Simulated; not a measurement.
# Ba3In2Br2O5, PBE: a self-consistent calculation at fixed positions

Program: an electronic-structure code (development build), plane waves with its own PAW datasets. The cell matches entry 2002540 of the Crystallography Open Database, at 1.018 times its volume per atom.

## Input

Lengths are in Å, energies in eV and positions fractional. Keys for the starting density, mixing and convergence are left out.

```yaml
crystal:
  lattice:
    - [0.0, 4.280361, 0.0]
    - [4.280361, 0.0, 0.0]
    - [2.140181, 2.140181, -13.005875]
  atoms:
    - { symbol: Ba, position: [0.5, 0.5, 0.0] }
    - { symbol: Ba, position: [0.3448, 0.3448, 0.3104] }
    - { symbol: Ba, position: [0.6552, 0.6552, 0.6896] }
    - { symbol: In, position: [0.0794, 0.0794, 0.8412] }
    - { symbol: In, position: [0.9206, 0.9206, 0.1588] }
    - { symbol: Br, position: [0.2048, 0.2048, 0.5904] }
    - { symbol: Br, position: [0.7952, 0.7952, 0.4096] }
    - { symbol: O, position: [0.5896, 0.0896, 0.8208] }
    - { symbol: O, position: [0.0896, 0.5896, 0.8208] }
    - { symbol: O, position: [0.4104, 0.9104, 0.1792] }
    - { symbol: O, position: [0.9104, 0.4104, 0.1792] }
    - { symbol: O, position: [0.0, 0.0, 0.0] }
kpoints:
  mp_grid: { grid: [4, 4, 2], shift: [0.5, 0.5, 0.0] }
magnetization:
  spin_polarized: false
scf:
  occupations: { method: fermi_dirac }
  lower_state_search: "off"
hamiltonian:
  pseudopotentials: { kind: paw }
  xc: pbe
basis:
  ecutwfc: 420
```

## Result

- Free energy: -37460.8192 eV per cell, -3121.7349 eV per atom (its zero depends on the PAW datasets)
- Energy extrapolated to zero smearing: -37460.8192 eV per cell
- Valence electrons: 100
- k-points at the start of the run: 12
- Spin: not polarised

Electrons near each atom are the smooth valence density's integral over a sphere (radii in Å: Ba 1.40, In 1.40, Br 1.40, O 0.95). The spheres may overlap, only waves up to 11 Å⁻¹ are summed, and the values aren't ionic charges.

| Atom | Electrons |
|---|---|
| Ba 1 | 7.32 |
| Ba 2 | 7.40 |
| Ba 3 | 7.40 |
| In 4 | 11.68 |
| In 5 | 11.68 |
| Br 6 | 6.13 |
| Br 7 | 6.13 |
| O 8 | 5.64 |
| O 9 | 5.64 |
| O 10 | 5.64 |
| O 11 | 5.64 |
| O 12 | 5.68 |

Long-wave Fourier components of the smooth valence density, as its integral over the cell times exp(-iG·r), in electrons:

| h k l | d, Å | Re | Im |
|---|---|---|---|
| 0 0 1 | 13.006 | 20.9 | 0.00 |
| 0 0 2 | 6.503 | -16.6 | 0.00 |
| 0 0 3 | 4.335 | -17.3 | 0.00 |
| 0 1 1 | 4.224 | 12.7 | 0.00 |
| 1 0 1 | 4.224 | 12.7 | 0.00 |
| 0 1 0 | 4.224 | 12.7 | 0.00 |
| 1 0 0 | 4.224 | 12.7 | 0.00 |
| 0 1 2 | 3.838 | 5.07 | 0.00 |
| 1 0 2 | 3.838 | 5.07 | 0.00 |
| 0 1 -1 | 3.838 | 5.07 | 0.00 |
| 1 0 -1 | 3.838 | 5.07 | 0.00 |
| 0 1 3 | 3.305 | -6.62 | 0.00 |
| 0 1 -2 | 3.305 | -6.62 | 0.00 |
| 1 0 3 | 3.305 | -6.62 | 0.00 |

This state isn't known to be the ground state.
